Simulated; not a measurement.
# Lu2Te2O2, a composed functional: a self-consistent calculation at fixed positions

Program: an electronic-structure code (development build), plane waves with its own PAW datasets. The cell is a known structure type with other elements put in, at an estimated volume, with no exact symmetry. It was generated, and needn't be a real material.

## Input

Lengths are in Å, energies in eV and positions fractional. Keys for the starting density, mixing and convergence are left out.

```yaml
crystal:
  lattice:
    - [3.90372784, 0.04265699, -0.074507]
    - [0.04265699, 4.02545002, 0.04749007]
    - [-0.13624257, 0.08684143, 7.40336973]
  atoms:
    - { symbol: Lu, position: [0.214534, 0.249959, 0.178416] }
    - { symbol: Lu, position: [0.728364, 0.75316, 0.820128] }
    - { symbol: Te, position: [0.264862, 0.259209, 0.648672] }
    - { symbol: Te, position: [0.7553, 0.739194, 0.373445] }
    - { symbol: O, position: [0.768309, 0.239875, 0.015296] }
    - { symbol: O, position: [0.248878, 0.800168, 0.015099] }
kpoints:
  mp_grid: { grid: [5, 5, 3], shift: [0.5, 0.5, 0.5] }
magnetization:
  spin_polarized: false
scf:
  occupations: { method: fermi_dirac }
  lower_state_search: "off"
hamiltonian:
  pseudopotentials: { kind: paw }
  xc:
    exchange: { pbe: { weight: 1.0, kappa: 1.184, mu: 0.1965 } }
    correlation: { pbe: { weight: 1.0, beta: 0.0504 } }
basis:
  ecutwfc: 420
```

## Result

- Free energy: -44520.5606 eV per cell, -7420.0934 eV per atom (its zero depends on the PAW datasets)
- Energy extrapolated to zero smearing: -44520.4977 eV per cell
- Valence electrons: 94
- k-points at the start of the run: 38
- Spin: not polarised

Electrons near each atom are the smooth valence density's integral over a sphere (radii in Å: Lu 1.40, Te 1.40, O 0.95). The spheres may overlap, only waves up to 11 Å⁻¹ are summed, and the values aren't ionic charges.

| Atom | Electrons |
|---|---|
| Lu 1 | 23.00 |
| Lu 2 | 22.80 |
| Te 3 | 14.17 |
| Te 4 | 14.13 |
| O 5 | 5.65 |
| O 6 | 5.62 |

Long-wave Fourier components of the smooth valence density, as its integral over the cell times exp(-iG·r), in electrons:

| h k l | d, Å | Re | Im |
|---|---|---|---|
| 0 0 1 | 7.398 | 12.7 | 0.28 |
| 0 1 0 | 4.024 | 0.88 | -0.28 |
| 1 0 0 | 3.901 | 1.61 | 0.31 |
| 0 0 2 | 3.699 | -17.5 | -1.71 |
| 0 1 1 | 3.571 | -14.8 | -1.35 |
| 1 0 -1 | 3.506 | 18.6 | 5.91 |
| 0 1 -1 | 3.499 | 20.4 | -1.70 |
| 1 0 1 | 3.398 | -15.2 | -8.21 |
| 1 1 0 | 2.832 | -41.8 | -6.14 |
| 1 -1 0 | 2.770 | 41.1 | 4.38 |
| 0 1 2 | 2.756 | -40.8 | 1.80 |
| 1 0 -2 | 2.736 | 41.6 | 5.52 |
| 0 1 -2 | 2.691 | 43.2 | 2.11 |
| 1 1 -1 | 2.655 | 8.18 | -2.58 |

This state isn't known to be the ground state.
